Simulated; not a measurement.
# Co2N2, r2SCAN: a self-consistent calculation at fixed positions

Program: an electronic-structure code (development build), plane waves with its own PAW datasets. The cell is a known structure type with other elements put in, at an estimated volume. It was generated, and needn't be a real material.

## Input

Lengths are in Å, energies in eV and positions fractional. Keys for the starting density, mixing and convergence are left out.

```yaml
crystal:
  lattice:
    - [2.05191463, 2.05191463, 0.0]
    - [-2.05191463, 2.05191463, 0.0]
    - [0.0, 0.0, 4.10382926]
  atoms:
    - { symbol: Co, position: [0.0, 0.0, 0.0], spin: 4.0 }
    - { symbol: Co, position: [0.5, 0.5, 0.5], spin: -4.0 }
    - { symbol: "N", position: [0.0, 0.0, 0.5] }
    - { symbol: "N", position: [0.5, 0.5, 0.0] }
kpoints:
  mp_grid: { grid: [6, 6, 5], shift: [0.0, 0.0, 0.0] }
magnetization:
  spin_polarized: true
scf:
  occupations: { method: gaussian, width: 0.0778 }
hamiltonian:
  pseudopotentials: { kind: paw }
  xc: r2scan
basis:
  ecutwfc: 500
```

## Result

- Free energy: -11031.1327 eV per cell, -2757.7832 eV per atom (its zero depends on the PAW datasets)
- Energy extrapolated to zero smearing: -11031.1287 eV per cell
- Valence electrons: 44
- k-points at the start of the run: 92 (the crystal's symmetry wasn't imposed)
- Spin: collinear
- Total spin moment of the cell: about -1.1 μB

Electrons near each atom are the smooth valence density's integral over a sphere (radii in Å: Co 1.39, N 1.02). The spheres may overlap, only waves up to 11 Å⁻¹ are summed, and the values aren't ionic charges. The spin moments are the program's own, from other spheres that don't overlap.

| Atom | Electrons | Spin moment, μB |
|---|---|---|
| Co 1 | 17.18 | 0.81 |
| Co 2 | 17.11 | -1.75 |
| N 3 | 4.95 | -0.05 |
| N 4 | 4.94 | -0.08 |

Long-wave Fourier components of the smooth valence density, as its integral over the cell times exp(-iG·r), in electrons:

| h k l | d, Å | Re | Im |
|---|---|---|---|
| 0 0 1 | 4.104 | 0.05 | 0.00 |
| 0 1 0 | 2.902 | 0.05 | 0.00 |
| 1 0 0 | 2.902 | 0.05 | 0.00 |
| 0 1 1 | 2.369 | 16.5 | 0.00 |
| 0 1 -1 | 2.369 | 16.5 | 0.00 |
| 1 0 1 | 2.369 | 16.5 | 0.00 |
| 1 0 -1 | 2.369 | 16.5 | 0.00 |
| 0 0 2 | 2.052 | 23.8 | 0.00 |
| 1 1 0 | 2.052 | 23.8 | 0.00 |
| 1 -1 0 | 2.052 | 23.8 | 0.00 |
| 1 1 1 | 1.835 | 0.07 | 0.00 |
| 1 1 -1 | 1.835 | -0.05 | 0.00 |
| 0 1 2 | 1.675 | 0.06 | 0.00 |
| 1 0 2 | 1.675 | 0.06 | 0.00 |

This state isn't known to be the ground state.
